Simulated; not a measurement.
# NCH5, r2SCAN: a self-consistent calculation at fixed positions

Program: an electronic-structure code (development build), plane waves with its own PAW datasets. The system is an isolated atom, molecule or cluster in a periodic box.

## Input

Lengths are in Å, energies in eV and positions fractional. Keys for the starting density, mixing and convergence are left out.

```yaml
crystal:
  lattice:
    - [9.286473, 0.0, 0.0]
    - [0.0, 10.40243, 0.0]
    - [0.0, 0.0, 10.453866]
  atoms:
    - { symbol: "N", position: [0.551040697, 0.443368145, 0.451851601] }
    - { symbol: C, position: [0.519368001, 0.547548012, 0.54274007] }
    - { symbol: H, position: [0.473880544, 0.368611381, 0.481362208] }
    - { symbol: H, position: [0.514557236, 0.468487079, 0.366797724] }
    - { symbol: H, position: [0.537525532, 0.631388619, 0.490968326] }
    - { symbol: H, position: [0.587092502, 0.544538464, 0.633202276] }
    - { symbol: H, position: [0.412907498, 0.55869765, 0.562219251] }
kpoints:
  mp_grid: { grid: [1, 1, 1], shift: [0.0, 0.0, 0.0] }
magnetization:
  spin_polarized: false
scf:
  occupations: { method: fixed }
  lower_state_search: "off"
hamiltonian:
  pseudopotentials: { kind: paw }
  xc: r2scan
basis:
  ecutwfc: 500
```

## Result

- Free energy: -716.7497 eV per cell, -102.3928 eV per atom (its zero depends on the PAW datasets)
- Valence electrons: 14
- k-points at the start of the run: 1
- Spin: not polarised

Electrons near each atom are the smooth valence density's integral over a sphere (radii in Å: N 1.02, C 1.06, H 0.66). The spheres may overlap, only waves up to 11 Å⁻¹ are summed, and the values aren't ionic charges.

| Atom | Electrons |
|---|---|
| N 1 | 5.41 |
| C 2 | 4.79 |
| H 3 | 0.84 |
| H 4 | 1.03 |
| H 5 | 0.96 |
| H 6 | 0.83 |
| H 7 | 0.99 |

Long-wave Fourier components of the smooth valence density, as its integral over the cell times exp(-iG·r), in electrons:

| h k l | d, Å | Re | Im |
|---|---|---|---|
| 0 0 1 | 10.454 | -12.4 | -0.23 |
| 0 1 0 | 10.402 | -12.3 | -0.19 |
| 1 0 0 | 9.287 | -12.7 | 2.31 |
| 0 1 1 | 7.374 | 9.56 | 0.36 |
| 0 1 -1 | 7.374 | 12.2 | 0.03 |
| 1 0 1 | 6.943 | 11.6 | -1.72 |
| 1 0 -1 | 6.943 | 11.0 | -2.26 |
| 1 1 0 | 6.928 | 11.4 | -1.88 |
| 1 -1 0 | 6.928 | 10.8 | -2.22 |
| 1 1 1 | 5.775 | -9.20 | 1.16 |
| 1 1 -1 | 5.775 | -11.1 | 2.04 |
| 1 -1 1 | 5.775 | -11.0 | 1.96 |
| 1 -1 -1 | 5.775 | -8.20 | 1.91 |
| 0 0 2 | 5.227 | 8.72 | 0.50 |

This state isn't known to be the ground state.
